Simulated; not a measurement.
# Ni8As8, PBE +U: a self-consistent calculation at fixed positions

Program: an electronic-structure code (development build), plane waves with its own PAW datasets. The cell is a known structure type with other elements put in, then strained and with its atoms displaced. It was generated, and needn't be a real material.

## Input

Lengths are in Å, energies in eV and positions fractional. Keys for the starting density, mixing and convergence are left out.

```yaml
crystal:
  lattice:
    - [5.596415, 3.544552, -0.115743]
    - [-5.45926, 3.329241, -0.076957]
    - [-0.020704, -0.16148, 6.240761]
  atoms:
    - { symbol: Ni, position: [0.146426, 0.114115, 0.210999], spin: 2.0 }
    - { symbol: Ni, position: [0.666817, 0.604677, 0.207375], spin: 2.0 }
    - { symbol: Ni, position: [0.610925, 0.158322, 0.714932], spin: 2.0 }
    - { symbol: Ni, position: [0.091029, 0.659849, 0.721785], spin: 2.0 }
    - { symbol: Ni, position: [0.889275, 0.335338, 0.277519], spin: 2.0 }
    - { symbol: Ni, position: [0.4006, 0.864192, 0.279204], spin: 2.0 }
    - { symbol: Ni, position: [0.348672, 0.42194, 0.788022], spin: 2.0 }
    - { symbol: Ni, position: [0.834525, 0.880511, 0.801537], spin: 2.0 }
    - { symbol: As, position: [0.234282, 0.024976, 0.585185] }
    - { symbol: As, position: [0.74806, 0.50697, 0.591592] }
    - { symbol: As, position: [0.488643, 0.221353, 0.072041] }
    - { symbol: As, position: [0.004724, 0.715143, 0.091891] }
    - { symbol: As, position: [0.979773, 0.272936, 0.912632] }
    - { symbol: As, position: [0.496878, 0.76203, 0.927305] }
    - { symbol: As, position: [0.255325, 0.45622, 0.414149] }
    - { symbol: As, position: [0.772208, 0.990255, 0.387892] }
kpoints:
  mp_grid: { grid: [3, 3, 3], shift: [0.0, 0.0, 0.0] }
magnetization:
  spin_polarized: true
scf:
  occupations: { method: fermi_dirac, width: 0.068 }
hamiltonian:
  pseudopotentials: { kind: paw }
  xc: pbe
  hubbard:
    sites: [{ species: Ni, l: d, u_eff: 5.5 }]
    projectors: all-electron-ortho-atomic
basis:
  ecutwfc: 420
```

## Result

- Free energy: -85548.2843 eV per cell, -5346.7678 eV per atom (its zero depends on the PAW datasets)
- Energy extrapolated to zero smearing: -85548.2206 eV per cell
- Valence electrons: 264
- k-points at the start of the run: 14
- Spin: collinear, with every site's spin moment under 0.01 μB

Electrons near each atom are the smooth valence density's integral over a sphere (radii in Å: Ni 1.38, As 1.40). The spheres may overlap, only waves up to 11 Å⁻¹ are summed, and the values aren't ionic charges.

| Atom | Electrons |
|---|---|
| Ni 1 | 18.09 |
| Ni 2 | 18.03 |
| Ni 3 | 17.99 |
| Ni 4 | 18.02 |
| Ni 5 | 18.15 |
| Ni 6 | 17.85 |
| Ni 7 | 18.10 |
| Ni 8 | 17.95 |
| As 9 | 14.09 |
| As 10 | 14.32 |
| As 11 | 14.16 |
| As 12 | 14.23 |
| As 13 | 14.15 |
| As 14 | 14.41 |
| As 15 | 14.09 |
| As 16 | 14.27 |

Long-wave Fourier components of the smooth valence density, as the integral over the cell of the density times exp(-iG·r), in electrons:

| h k l | d, Å | Re | Im |
|---|---|---|---|
| 0 0 1 | 6.234 | 7.49 | -2.09 |
| 1 0 0 | 5.935 | 3.50 | 4.63 |
| 0 1 0 | 5.730 | -1.64 | -3.18 |
| 1 -1 0 | 5.524 | 0.87 | -0.59 |
| 1 0 -1 | 4.408 | -1.86 | 4.41 |
| 0 1 -1 | 4.310 | 2.75 | 12.2 |
| 1 0 1 | 4.196 | -2.17 | 0.70 |
| 1 -1 -1 | 4.145 | 8.23 | 4.21 |
| 0 1 1 | 4.133 | -5.08 | -0.97 |
| 1 -1 1 | 4.124 | 13.8 | 1.16 |
| 1 1 0 | 3.431 | -9.69 | -0.99 |
| 2 -1 0 | 3.300 | -0.51 | -5.38 |
| 1 -2 0 | 3.193 | -7.10 | -2.16 |
| 0 0 2 | 3.117 | -62.5 | 0.68 |

This state isn't known to be the ground state.
